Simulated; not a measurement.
# Mg2C2O6, a composed functional: a self-consistent calculation at fixed positions

Program: an electronic-structure code (development build), plane waves with its own PAW datasets. The cell matches entry 9010226 of the Crystallography Open Database, at 1.002 times its volume per atom.

## Input

Lengths are in Å, energies in eV and positions fractional. Keys for the starting density, mixing and convergence are left out.

```yaml
crystal:
  lattice:
    - [2.317991, 4.014877, 0.0]
    - [-2.317991, 4.014877, 0.0]
    - [0.0, -2.676581, 5.00872]
  atoms:
    - { symbol: Mg, position: [0.0, 0.0, 0.0] }
    - { symbol: Mg, position: [0.5, 0.5, 0.5] }
    - { symbol: C, position: [0.25, 0.25, 0.75] }
    - { symbol: C, position: [0.75, 0.75, 0.25] }
    - { symbol: O, position: [0.529, 0.971, 0.75] }
    - { symbol: O, position: [0.25, 0.529, 0.75] }
    - { symbol: O, position: [0.971, 0.25, 0.75] }
    - { symbol: O, position: [0.471, 0.029, 0.25] }
    - { symbol: O, position: [0.75, 0.471, 0.25] }
    - { symbol: O, position: [0.029, 0.75, 0.25] }
kpoints:
  mp_grid: { grid: [5, 5, 4], shift: [0.5, 0.5, 0.0] }
magnetization:
  spin_polarized: false
scf:
  occupations: { method: fermi_dirac, width: 0.0107 }
  lower_state_search: "off"
hamiltonian:
  pseudopotentials: { kind: paw }
  xc: { exchange: r2scan, correlation: pbe }
basis:
  ecutwfc: 500
```

## Result

- Free energy: -7774.5661 eV per cell, -777.4566 eV per atom (its zero depends on the PAW datasets)
- Energy extrapolated to zero smearing: -7774.5661 eV per cell
- Valence electrons: 64
- k-points at the start of the run: 33
- Spin: not polarised

Electrons near each atom are the smooth valence density's integral over a sphere (radii in Å: Mg 1.40, C 1.06, O 0.95). The spheres may overlap, only waves up to 11 Å⁻¹ are summed, and the values aren't ionic charges.

| Atom | Electrons |
|---|---|
| Mg 1 | 9.46 |
| Mg 2 | 9.46 |
| C 3 | 5.85 |
| C 4 | 5.85 |
| O 5 | 6.04 |
| O 6 | 6.04 |
| O 7 | 6.04 |
| O 8 | 6.04 |
| O 9 | 6.04 |
| O 10 | 6.04 |

Long-wave Fourier components of the smooth valence density, as its integral over the cell times exp(-iG·r), in electrons:

| h k l | d, Å | Re | Im |
|---|---|---|---|
| 0 1 -1 | 3.541 | 4.25 | 0.00 |
| 1 1 0 | 3.541 | 4.25 | 0.00 |
| 1 0 -1 | 3.541 | 4.25 | 0.00 |
| 1 1 -2 | 2.743 | 22.5 | 0.00 |
| 0 1 1 | 2.743 | 22.5 | 0.00 |
| 1 0 1 | 2.743 | 22.5 | 0.00 |
| 0 0 2 | 2.504 | -13.9 | 0.00 |
| 1 2 -1 | 2.318 | 5.77 | 0.00 |
| 1 -1 0 | 2.318 | 5.77 | 0.00 |
| 2 1 -1 | 2.318 | 5.77 | 0.00 |
| 1 2 -2 | 2.104 | 15.3 | 0.00 |
| 1 2 0 | 2.104 | -15.3 | 0.00 |
| 1 -1 1 | 2.104 | -15.3 | 0.00 |
| 1 -1 -1 | 2.104 | 15.3 | 0.00 |

This state isn't known to be the ground state.
